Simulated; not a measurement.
# YB6, a composed functional: a self-consistent calculation at fixed positions

Program: an electronic-structure code (development build), plane waves with its own PAW datasets. The cell is a known structure type with other elements put in, at an estimated volume, with no exact symmetry. It was generated, and needn't be a real material.

## Input

Lengths are in Å, energies in eV and positions fractional. Keys for the starting density, mixing and convergence are left out.

```yaml
crystal:
  lattice:
    - [4.06928571, 0.04690716, 0.02559073]
    - [0.04690716, 4.11198272, 0.0196079]
    - [0.02559073, 0.0196079, 4.07451355]
  atoms:
    - { symbol: "Y", position: [0.006284, 0.001405, 0.99901] }
    - { symbol: B, position: [0.204887, 0.496156, 0.501995] }
    - { symbol: B, position: [0.49158, 0.213278, 0.497388] }
    - { symbol: B, position: [0.789958, 0.499095, 0.511788] }
    - { symbol: B, position: [0.50586, 0.797031, 0.496565] }
    - { symbol: B, position: [0.501493, 0.502747, 0.203244] }
    - { symbol: B, position: [0.497006, 0.492299, 0.788645] }
kpoints:
  mp_grid: { grid: [5, 5, 5], shift: [0.0, 0.5, 0.0] }
magnetization:
  spin_polarized: false
scf:
  occupations: { method: fermi_dirac, width: 0.0905 }
  lower_state_search: "off"
hamiltonian:
  pseudopotentials: { kind: paw }
  xc:
    exchange: { pbe: { weight: 1.0, kappa: 0.637, mu: 0.2287 } }
    correlation: pbe
basis:
  ecutwfc: 420
```

## Result

- Free energy: -4787.4241 eV per cell, -683.9177 eV per atom (its zero depends on the PAW datasets)
- Energy extrapolated to zero smearing: -4787.4167 eV per cell
- Valence electrons: 29
- k-points at the start of the run: 63
- Spin: not polarised

Electrons near each atom are the smooth valence density's integral over a sphere (radii in Å: Y 1.40, B 1.15). The spheres may overlap, only waves up to 11 Å⁻¹ are summed, and the values aren't ionic charges.

| Atom | Electrons |
|---|---|
| Y 1 | 8.73 |
| B 2 | 3.78 |
| B 3 | 3.84 |
| B 4 | 3.81 |
| B 5 | 3.68 |
| B 6 | 3.72 |
| B 7 | 3.85 |

Long-wave Fourier components of the smooth valence density, as its integral over the cell times exp(-iG·r), in electrons:

| h k l | d, Å | Re | Im |
|---|---|---|---|
| 0 1 0 | 4.111 | -0.13 | -0.23 |
| 0 0 1 | 4.074 | -0.09 | 0.18 |
| 1 0 0 | 4.068 | -0.10 | -0.32 |
| 1 1 0 | 2.925 | 6.20 | -0.18 |
| 0 1 1 | 2.908 | 6.39 | -0.11 |
| 1 0 1 | 2.897 | 6.20 | -0.10 |
| 0 1 -1 | 2.880 | 6.11 | 0.16 |
| 1 0 -1 | 2.861 | 6.17 | -0.28 |
| 1 -1 0 | 2.859 | 6.28 | -0.23 |
| 1 1 1 | 2.394 | 5.50 | -0.15 |
| 1 1 -1 | 2.359 | 5.38 | -0.22 |
| 1 -1 1 | 2.343 | 5.16 | -0.05 |
| 1 -1 -1 | 2.338 | 4.93 | -0.12 |
| 0 2 0 | 2.055 | 4.43 | 0.11 |

This state isn't known to be the ground state.
